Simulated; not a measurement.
# V3Co4Si4, PBE: a self-consistent calculation at fixed positions

Program: an electronic-structure code (development build), plane waves with its own PAW datasets. The cell is a crystal's, with a point defect. It was generated, and needn't be a real material.

## Input

Lengths are in Å, energies in eV and positions fractional. Keys for the starting density, mixing and convergence are left out.

```yaml
crystal:
  lattice:
    - [6.097193, 0.043338, 0.016743]
    - [0.026179, 3.683068, -0.004615]
    - [0.019281, -0.008797, 7.030321]
  atoms:
    - { symbol: V, position: [0.033723, 0.264667, 0.818473] }
    - { symbol: V, position: [0.47254, 0.75732, 0.316294] }
    - { symbol: V, position: [0.973172, 0.74859, 0.192916] }
    - { symbol: Co, position: [0.149061, 0.236622, 0.444206] }
    - { symbol: Co, position: [0.353076, 0.740785, 0.938119] }
    - { symbol: Co, position: [0.649901, 0.256268, 0.051052] }
    - { symbol: Co, position: [0.862057, 0.742274, 0.568416] }
    - { symbol: Si, position: [0.261093, 0.25659, 0.125861] }
    - { symbol: Si, position: [0.241093, 0.755624, 0.623654] }
    - { symbol: Si, position: [0.757294, 0.268525, 0.368671] }
    - { symbol: Si, position: [0.725143, 0.739303, 0.870092] }
kpoints:
  mp_grid: { grid: [3, 5, 3], shift: [0.5, 0.0, 0.0] }
magnetization:
  spin_polarized: false
scf:
  occupations: { method: fermi_dirac }
  lower_state_search: "off"
hamiltonian:
  pseudopotentials: { kind: paw }
  xc: pbe
basis:
  ecutwfc: 420
```

## Result

- Free energy: -31788.2594 eV per cell, -2889.8418 eV per atom (its zero depends on the PAW datasets)
- Energy extrapolated to zero smearing: -31788.0301 eV per cell
- Valence electrons: 123
- k-points at the start of the run: 23
- Spin: not polarised

Electrons near each atom are the smooth valence density's integral over a sphere (radii in Å: V 1.40, Co 1.39, Si 1.40). The spheres may overlap, only waves up to 11 Å⁻¹ are summed, and the values aren't ionic charges.

| Atom | Electrons |
|---|---|
| V 1 | 12.06 |
| V 2 | 12.08 |
| V 3 | 12.09 |
| Co 4 | 17.07 |
| Co 5 | 17.02 |
| Co 6 | 17.03 |
| Co 7 | 16.99 |
| Si 8 | 3.86 |
| Si 9 | 3.72 |
| Si 10 | 3.73 |
| Si 11 | 3.73 |

Long-wave Fourier components of the smooth valence density, as its integral over the cell times exp(-iG·r), in electrons:

| h k l | d, Å | Re | Im |
|---|---|---|---|
| 0 0 1 | 7.030 | 4.71 | -8.95 |
| 1 0 0 | 6.097 | 11.6 | -2.99 |
| 1 0 1 | 4.619 | -20.5 | 11.1 |
| 1 0 -1 | 4.593 | -23.4 | -7.41 |
| 0 1 0 | 3.683 | -1.75 | 9.45 |
| 0 0 2 | 3.515 | 20.4 | 7.56 |
| 0 1 -1 | 3.266 | -3.59 | -2.45 |
| 0 1 1 | 3.259 | -0.86 | -5.82 |
| 1 1 0 | 3.172 | -1.50 | -9.19 |
| 1 -1 0 | 3.133 | 0.98 | 6.44 |
| 1 0 2 | 3.053 | 19.8 | -7.36 |
| 2 0 0 | 3.048 | 5.78 | 2.50 |
| 1 0 -2 | 3.038 | -32.3 | 8.06 |
| 1 1 1 | 2.892 | 38.3 | 1.69 |

This state isn't known to be the ground state.
